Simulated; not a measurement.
# N2CeSr, a composed functional: a self-consistent calculation at fixed positions

Program: an electronic-structure code (development build), plane waves with its own PAW datasets. The cell matches entry 1532026 of the Crystallography Open Database, at 1.026 times its volume per atom.

## Input

Lengths are in Å, energies in eV and positions fractional. Keys for the starting density, mixing and convergence are left out.

```yaml
crystal:
  lattice:
    - [1.826407, 3.163428, 0.0]
    - [-1.826407, 3.163428, 0.0]
    - [-1.826407, 1.054473, 6.037258]
  atoms:
    - { symbol: "N", position: [0.2361, 0.5278, 0.7083] }
    - { symbol: "N", position: [0.7639, 0.4722, 0.2917] }
    - { symbol: Ce, position: [0.5, 0.0, 0.5], spin: 1.0 }
    - { symbol: Sr, position: [0.0, 0.0, 0.0] }
kpoints:
  mp_grid: { grid: [4, 4, 2], shift: [0, 0, 0] }
magnetization:
  spin_polarized: true
scf:
  occupations: { method: methfessel_paxton, width: 0.1047 }
hamiltonian:
  pseudopotentials: { kind: paw }
  xc:
    exchange: pbe
    correlation: pbe
    exx: { coeff: 0.279, omega: 0.261 }
basis:
  ecutwfc: 420
```

## Result

The hybrid ran on the mesh above. Its free energy and density were then corrected to a 6×6×3 mesh, by adding the change that a PBE run showed between the two meshes.

- Free energy: -10898.5649 eV per cell, -2724.6412 eV per atom (its zero depends on the PAW datasets)
- Valence electrons: 32
- k-points at the start of the run: 14
- Spin: collinear, with every site's spin moment under 0.01 μB

Electrons near each atom are the smooth valence density's integral over a sphere (radii in Å: N 1.02, Ce 1.40, Sr 1.40). The spheres may overlap, only waves up to 11 Å⁻¹ are summed, and the values aren't ionic charges.

| Atom | Electrons |
|---|---|
| N 1 | 4.78 |
| N 2 | 4.78 |
| Ce 3 | 9.30 |
| Sr 4 | 8.11 |

Long-wave Fourier components of the smooth valence density, as its integral over the cell times exp(-iG·r), in electrons:

| h k l | d, Å | Re | Im |
|---|---|---|---|
| 0 0 1 | 6.037 | -3.71 | 0.00 |
| 0 1 1 | 3.116 | 0.82 | 0.00 |
| 1 0 0 | 3.116 | 0.82 | 0.00 |
| 1 1 0 | 3.116 | 0.82 | 0.00 |
| 0 0 2 | 3.019 | 2.99 | 0.00 |
| 0 1 0 | 2.986 | 2.10 | 0.00 |
| 1 0 -1 | 2.986 | 2.10 | 0.00 |
| 1 1 1 | 2.986 | 2.10 | 0.00 |
| 0 1 2 | 2.593 | 13.0 | 0.00 |
| 1 1 -1 | 2.593 | 13.0 | 0.00 |
| 1 0 1 | 2.593 | 13.0 | 0.00 |
| 0 1 -1 | 2.383 | 2.96 | 0.00 |
| 1 0 -2 | 2.383 | 2.96 | 0.00 |
| 1 1 2 | 2.383 | 2.96 | 0.00 |

This state isn't known to be the ground state. An open f shell has many self-consistent states, and a run often ends in a higher one.
